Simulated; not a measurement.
# ReCaBa2O6, r2SCAN +U with spin-orbit coupling: a self-consistent calculation at fixed positions

Program: an electronic-structure code (development build), plane waves with its own PAW datasets. The cell is a known structure type with other elements put in, at an estimated volume. It was generated, and needn't be a real material.

## Input

Lengths are in Å, energies in eV and positions fractional. Keys for the starting density, mixing and convergence are left out.

```yaml
crystal:
  lattice:
    - [0.0, 4.17860814, 4.17860814]
    - [4.17860814, 0.0, 4.17860814]
    - [4.17860814, 4.17860814, 0.0]
  atoms:
    - { symbol: Re, position: [0.0, 0.0, 0.0] }
    - { symbol: Ca, position: [0.5, 0.5, 0.5] }
    - { symbol: Ba, position: [0.25, 0.25, 0.25] }
    - { symbol: Ba, position: [0.75, 0.75, 0.75] }
    - { symbol: O, position: [0.772818116, 0.227181884, 0.227181884] }
    - { symbol: O, position: [0.227181884, 0.772818116, 0.772818116] }
    - { symbol: O, position: [0.227181884, 0.772818116, 0.227181884] }
    - { symbol: O, position: [0.772818116, 0.227181884, 0.772818116] }
    - { symbol: O, position: [0.227181884, 0.227181884, 0.772818116] }
    - { symbol: O, position: [0.772818116, 0.772818116, 0.227181884] }
kpoints:
  mp_grid: { grid: [4, 4, 4], shift: [0.0, 0.0, 0.0] }
magnetization:
  noncollinear: true
  spin_orbit: true
scf:
  occupations: { method: fermi_dirac }
hamiltonian:
  pseudopotentials: { kind: paw_fr }
  xc: r2scan
  hubbard:
    projectors: all-electron-ortho-atomic
    sites: [{ species: Re, l: d, u_eff: 1.7 }]
basis:
  ecutwfc: 500
```

## Result

- Free energy: -28000.9730 eV per cell, -2800.0973 eV per atom (its zero depends on the PAW datasets)
- Energy extrapolated to zero smearing: -28000.9024 eV per cell
- Valence electrons: 81
- k-points at the start of the run: 8
- Spin: spinor wavefunctions, with every site's spin moment under 0.01 μB

Electrons near each atom are the smooth valence density's integral over a sphere (radii in Å: Re 1.40, Ca 1.40, Ba 1.40, O 0.95). The spheres may overlap, only waves up to 11 Å⁻¹ are summed, and the values aren't ionic charges.

| Atom | Electrons |
|---|---|
| Re 1 | 14.88 |
| Ca 2 | 8.78 |
| Ba 3 | 7.35 |
| Ba 4 | 7.35 |
| O 5 | 5.77 |
| O 6 | 5.77 |
| O 7 | 5.77 |
| O 8 | 5.77 |
| O 9 | 5.77 |
| O 10 | 5.77 |

Eigenvalues of the Hubbard occupation matrices (spin and orbital together):

- Re 1 5d: 0.39 0.39 0.42 0.42 0.42 0.42 0.55 0.55 0.55 0.55

Long-wave Fourier components of the smooth valence density, as the integral over the cell of the density times exp(-iG·r), in electrons:

| h k l | d, Å | Re | Im |
|---|---|---|---|
| 0 0 1 | 4.825 | 8.34 | 0.00 |
| 0 1 0 | 4.825 | 8.34 | 0.00 |
| 1 0 0 | 4.825 | 8.34 | 0.00 |
| 1 1 1 | 4.825 | 8.34 | 0.00 |
| 0 1 1 | 4.179 | 17.6 | 0.00 |
| 1 0 1 | 4.179 | 17.6 | 0.00 |
| 1 1 0 | 4.179 | 17.6 | 0.00 |
| 0 1 -1 | 2.955 | 11.8 | 0.00 |
| 1 0 -1 | 2.955 | 11.8 | 0.00 |
| 1 1 2 | 2.955 | 11.8 | 0.00 |
| 1 2 1 | 2.955 | 11.8 | 0.00 |
| 1 -1 0 | 2.955 | 11.8 | 0.00 |
| 2 1 1 | 2.955 | 11.8 | 0.00 |
| 0 1 2 | 2.520 | 0.64 | 0.00 |

A later search on this cell and these settings reached a state 12 meV per atom lower, so the state above isn't the ground state.
